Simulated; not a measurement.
# N8Si6, BLYP: a self-consistent calculation at fixed positions

Program: an electronic-structure code (development build), plane waves with its own PAW datasets. The cell is strained, with displaced atoms. It was generated, and needn't be a real material.

## Input

Lengths are in Å, energies in eV and positions fractional. Keys for the starting density, mixing and convergence are left out.

```yaml
crystal:
  lattice:
    - [7.549301, -0.050838, 0.060462]
    - [-3.818677, 6.750531, -0.06292]
    - [0.023126, -0.014437, 2.916403]
  atoms:
    - { symbol: "N", position: [0.33467, 0.679021, 0.231396] }
    - { symbol: "N", position: [0.664832, 0.329685, 0.723135] }
    - { symbol: "N", position: [0.363485, 0.041053, 0.270395] }
    - { symbol: "N", position: [0.307808, 0.331259, 0.770161] }
    - { symbol: "N", position: [0.961055, 0.301041, 0.246952] }
    - { symbol: "N", position: [0.670402, 0.965318, 0.734683] }
    - { symbol: "N", position: [0.720074, 0.68373, 0.205992] }
    - { symbol: "N", position: [0.031278, 0.672125, 0.760008] }
    - { symbol: Si, position: [0.163611, 0.745007, 0.246165] }
    - { symbol: Si, position: [0.376794, 0.156925, 0.749931] }
    - { symbol: Si, position: [0.211929, 0.410956, 0.295895] }
    - { symbol: Si, position: [0.800039, 0.217409, 0.750426] }
    - { symbol: Si, position: [0.601562, 0.829822, 0.193014] }
    - { symbol: Si, position: [0.77824, 0.604392, 0.754386] }
kpoints:
  mp_grid: { grid: [3, 3, 6], shift: [0.0, 0.0, 0.5] }
magnetization:
  spin_polarized: false
scf:
  occupations: { method: cold, width: 0.0932 }
  lower_state_search: "off"
hamiltonian:
  pseudopotentials: { kind: paw }
  xc: blyp
basis:
  ecutwfc: 420
```

## Result

- Free energy: -6931.1842 eV per cell, -495.0846 eV per atom (its zero depends on the PAW datasets)
- Energy extrapolated to zero smearing: -6931.1842 eV per cell
- Valence electrons: 64
- k-points at the start of the run: 27
- Spin: not polarised

Electrons near each atom are the smooth valence density's integral over a sphere (radii in Å: N 1.02, Si 1.40). The spheres may overlap, only waves up to 11 Å⁻¹ are summed, and the values aren't ionic charges.

| Atom | Electrons |
|---|---|
| N 1 | 5.41 |
| N 2 | 5.28 |
| N 3 | 5.27 |
| N 4 | 5.23 |
| N 5 | 5.35 |
| N 6 | 5.44 |
| N 7 | 5.39 |
| N 8 | 5.44 |
| Si 9 | 5.77 |
| Si 10 | 5.75 |
| Si 11 | 5.13 |
| Si 12 | 5.74 |
| Si 13 | 5.64 |
| Si 14 | 5.60 |

Long-wave Fourier components of the smooth valence density, as its integral over the cell times exp(-iG·r), in electrons:

| h k l | d, Å | Re | Im |
|---|---|---|---|
| 0 1 0 | 6.724 | -4.37 | 0.09 |
| 1 -1 0 | 6.620 | -6.58 | 0.29 |
| 1 0 0 | 6.546 | -4.36 | 1.05 |
| 1 -2 0 | 3.877 | -3.47 | 1.01 |
| 1 1 0 | 3.832 | -7.69 | 1.59 |
| 2 -1 0 | 3.774 | -4.86 | 1.35 |
| 0 2 0 | 3.362 | -10.3 | -1.15 |
| 2 -2 0 | 3.310 | -6.82 | 0.15 |
| 2 0 0 | 3.273 | -9.08 | 1.60 |
| 0 0 1 | 2.916 | 0.90 | 0.18 |
| 1 -1 1 | 2.687 | 6.85 | 1.23 |
| 0 1 -1 | 2.685 | -6.67 | 2.45 |
| 1 0 1 | 2.673 | -4.77 | -0.01 |
| 0 1 1 | 2.666 | 4.44 | 1.25 |

This state isn't known to be the ground state.
